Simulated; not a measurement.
# AgSbLi2, a composed functional: a self-consistent calculation at fixed positions

Program: an electronic-structure code (development build), plane waves with its own PAW datasets. The cell is a known structure type with other elements put in, at an estimated volume, with no exact symmetry. It was generated, and needn't be a real material.

## Input

Lengths are in Å, energies in eV and positions fractional. Keys for the starting density, mixing and convergence are left out.

```yaml
crystal:
  lattice:
    - [0.05852842, 3.27247183, 3.27300016]
    - [3.36184945, 0.00594826, 3.32558032]
    - [3.3158614, 3.27906393, 0.05193631]
  atoms:
    - { symbol: Ag, position: [0.785653, 0.74822, 0.745279] }
    - { symbol: Sb, position: [0.002036, 0.955015, 0.020755] }
    - { symbol: Li, position: [0.236993, 0.27646, 0.221937] }
    - { symbol: Li, position: [0.543038, 0.41575, 0.539862] }
kpoints:
  mp_grid: { grid: [5, 5, 5], shift: [0.0, 0.5, 0.5] }
magnetization:
  spin_polarized: false
scf:
  occupations: { method: fermi_dirac, width: 0.0518 }
  lower_state_search: "off"
hamiltonian:
  pseudopotentials: { kind: paw }
  xc:
    exchange: { pbe: { weight: 1.0, kappa: 0.583, mu: 0.2221 } }
    correlation: lyp
basis:
  ecutwfc: 420
```

## Result

- Free energy: -14470.2640 eV per cell, -3617.5660 eV per atom (its zero depends on the PAW datasets)
- Energy extrapolated to zero smearing: -14470.2639 eV per cell
- Valence electrons: 40
- k-points at the start of the run: 63
- Spin: not polarised

Electrons near each atom are the smooth valence density's integral over a sphere (radii in Å: Ag 1.40, Sb 1.40, Li 1.40). The spheres may overlap, only waves up to 11 Å⁻¹ are summed, and the values aren't ionic charges.

| Atom | Electrons |
|---|---|
| Ag 1 | 18.18 |
| Sb 2 | 13.28 |
| Li 3 | 2.75 |
| Li 4 | 2.66 |

Long-wave Fourier components of the smooth valence density, as the integral over the cell of the density times exp(-iG·r), in electrons:

| h k l | d, Å | Re | Im |
|---|---|---|---|
| 1 1 1 | 3.838 | 5.63 | -10.8 |
| 0 1 0 | 3.828 | 7.93 | 14.5 |
| 0 0 1 | 3.758 | 8.39 | 11.6 |
| 1 0 0 | 3.748 | 11.9 | 12.5 |
| 0 1 1 | 3.308 | -4.05 | 1.45 |
| 1 0 1 | 3.273 | -3.90 | -0.25 |
| 1 1 0 | 3.272 | -3.95 | 6.08 |
| 1 2 1 | 2.364 | 19.4 | 1.81 |
| 1 1 2 | 2.331 | 20.0 | -1.44 |
| 1 -1 0 | 2.322 | 18.9 | -5.08 |
| 0 1 -1 | 2.314 | 18.9 | 3.13 |
| 2 1 1 | 2.314 | 19.1 | -3.25 |
| 1 0 -1 | 2.290 | 19.5 | -1.88 |
| 1 2 2 | 2.011 | 5.52 | 8.06 |

This state isn't known to be the ground state.
